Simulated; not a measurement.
# BrBi2O4Yb, a composed functional: a self-consistent calculation at fixed positions

Program: an electronic-structure code (development build), plane waves with its own PAW datasets. The cell is strained, with displaced atoms. It was generated, and needn't be a real material.

## Input

Lengths are in Å, energies in eV and positions fractional. Keys for the starting density, mixing and convergence are left out.

```yaml
crystal:
  lattice:
    - [3.784432, -0.032461, 0.068283]
    - [-0.032461, 3.911405, 0.006314]
    - [0.161974, 0.014977, 9.1469]
  atoms:
    - { symbol: Br, position: [0.969665, 0.986857, 0.502567] }
    - { symbol: Bi, position: [0.482039, 0.472615, 0.737408] }
    - { symbol: Bi, position: [0.48501, 0.494647, 0.253704] }
    - { symbol: O, position: [0.46923, 0.063928, 0.869613] }
    - { symbol: O, position: [0.00462, 0.562299, 0.864163] }
    - { symbol: O, position: [0.47894, 0.96224, 0.137989] }
    - { symbol: O, position: [0.010326, 0.47722, 0.149204] }
    - { symbol: Yb, position: [0.010003, 0.992031, 0.016152] }
kpoints:
  mp_grid: { grid: [5, 5, 2], shift: [0.0, 0.5, 0.0] }
magnetization:
  spin_polarized: false
scf:
  occupations: { method: methfessel_paxton, width: 0.286 }
  lower_state_search: "off"
hamiltonian:
  pseudopotentials: { kind: paw }
  xc: { exchange: { rpw86: 0.38, pbe: 0.62 }, correlation: vwn5 }
basis:
  ecutwfc: 420
```

## Result

- Free energy: -44109.5715 eV per cell, -5513.6964 eV per atom (its zero depends on the PAW datasets)
- Energy extrapolated to zero smearing: -44109.5769 eV per cell
- Valence electrons: 85
- k-points at the start of the run: 26
- Spin: not polarised

Electrons near each atom are the smooth valence density's integral over a sphere (radii in Å: Br 1.40, Bi 1.40, O 0.95, Yb 1.40). The spheres may overlap, only waves up to 11 Å⁻¹ are summed, and the values aren't ionic charges.

| Atom | Electrons |
|---|---|
| Br 1 | 6.13 |
| Bi 2 | 12.86 |
| Bi 3 | 12.91 |
| O 4 | 5.79 |
| O 5 | 5.74 |
| O 6 | 5.83 |
| O 7 | 5.84 |
| Yb 8 | 22.30 |

Long-wave Fourier components of the smooth valence density, as its integral over the cell times exp(-iG·r), in electrons:

| h k l | d, Å | Re | Im |
|---|---|---|---|
| 0 0 1 | 9.142 | 29.9 | -2.69 |
| 0 0 2 | 4.571 | -0.85 | -5.02 |
| 0 1 0 | 3.911 | 3.32 | -0.28 |
| 1 0 0 | 3.782 | 3.48 | -4.47 |
| 0 1 1 | 3.601 | 17.0 | -0.49 |
| 0 1 -1 | 3.591 | 13.9 | 2.40 |
| 1 0 1 | 3.540 | 14.9 | -4.87 |
| 1 0 -1 | 3.452 | 14.6 | -1.30 |
| 0 0 3 | 3.047 | -0.42 | -2.99 |
| 0 1 2 | 2.977 | 35.7 | -0.12 |
| 1 0 2 | 2.967 | 33.0 | -0.99 |
| 0 1 -2 | 2.966 | 34.5 | 5.06 |
| 1 0 -2 | 2.864 | 32.2 | 3.62 |
| 1 -1 0 | 2.742 | 15.9 | -4.09 |

This state isn't known to be the ground state.
